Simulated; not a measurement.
# Br8Na4Nb2, r2SCAN: a self-consistent calculation at fixed positions

Program: an electronic-structure code (development build), plane waves with its own PAW datasets. The cell is a known structure type with other elements put in, then strained and with its atoms displaced. It was generated, and needn't be a real material.

## Input

Lengths are in Å, energies in eV and positions fractional. Keys for the starting density, mixing and convergence are left out.

```yaml
crystal:
  lattice:
    - [7.494237, -0.111781, -0.027309]
    - [-0.193048, 12.908013, 0.052055]
    - [-0.015169, 0.016742, 4.122741]
  atoms:
    - { symbol: Br, position: [0.287784, 0.568073, 0.95896] }
    - { symbol: Br, position: [0.774835, 0.449015, 0.001772] }
    - { symbol: Br, position: [0.725886, 0.955005, 0.987971] }
    - { symbol: Br, position: [0.280508, 0.039431, 0.09481] }
    - { symbol: Br, position: [0.128428, 0.32278, 0.545775] }
    - { symbol: Br, position: [0.898529, 0.671909, 0.466166] }
    - { symbol: Br, position: [0.623766, 0.183468, 0.576992] }
    - { symbol: Br, position: [0.404314, 0.783095, 0.417181] }
    - { symbol: Na, position: [0.404704, 0.345203, 0.03496] }
    - { symbol: Na, position: [0.566611, 0.712968, 0.903713] }
    - { symbol: Na, position: [0.957332, 0.180912, 0.051996] }
    - { symbol: Na, position: [0.097742, 0.834548, 0.020114] }
    - { symbol: Nb, position: [0.999529, 0.484829, 0.438626] }
    - { symbol: Nb, position: [0.480883, 0.980626, 0.548517] }
kpoints:
  mp_grid: { grid: [3, 2, 5], shift: [0.0, 0.5, 0.0] }
magnetization:
  spin_polarized: false
scf:
  occupations: { method: fermi_dirac }
  lower_state_search: "off"
hamiltonian:
  pseudopotentials: { kind: paw }
  xc: r2scan
basis:
  ecutwfc: 500
```

## Result

- Free energy: -37438.0558 eV per cell, -2674.1468 eV per atom (its zero depends on the PAW datasets)
- Energy extrapolated to zero smearing: -37437.8210 eV per cell
- Valence electrons: 118
- k-points at the start of the run: 15
- Spin: not polarised

Electrons near each atom are the smooth valence density's integral over a sphere (radii in Å: Br 1.40, Na 1.40, Nb 1.40). The spheres may overlap, only waves up to 11 Å⁻¹ are summed, and the values aren't ionic charges.

| Atom | Electrons |
|---|---|
| Br 1 | 6.10 |
| Br 2 | 6.19 |
| Br 3 | 6.16 |
| Br 4 | 6.21 |
| Br 5 | 6.30 |
| Br 6 | 6.17 |
| Br 7 | 6.11 |
| Br 8 | 6.23 |
| Na 9 | 8.17 |
| Na 10 | 8.36 |
| Na 11 | 8.14 |
| Na 12 | 8.15 |
| Nb 13 | 11.31 |
| Nb 14 | 11.21 |

Long-wave Fourier components of the smooth valence density, as its integral over the cell times exp(-iG·r), in electrons:

| h k l | d, Å | Re | Im |
|---|---|---|---|
| 0 1 0 | 12.903 | -0.44 | 2.49 |
| 1 0 0 | 7.492 | -2.57 | -4.98 |
| 1 -1 0 | 6.564 | -18.6 | 6.59 |
| 0 2 0 | 6.452 | 4.46 | 6.65 |
| 1 1 0 | 6.396 | -17.3 | -6.65 |
| 1 -2 0 | 4.962 | -7.42 | 1.41 |
| 1 2 0 | 4.818 | 9.75 | -1.73 |
| 0 3 0 | 4.301 | 1.69 | -5.34 |
| 0 0 1 | 4.123 | 11.2 | -2.27 |
| 0 1 1 | 3.936 | -0.61 | 1.87 |
| 0 1 -1 | 3.918 | 4.76 | -1.44 |
| 1 -3 0 | 3.779 | -29.2 | -7.64 |
| 2 0 0 | 3.746 | 19.7 | 3.32 |
| 1 3 0 | 3.683 | -27.5 | -0.31 |

This state isn't known to be the ground state.
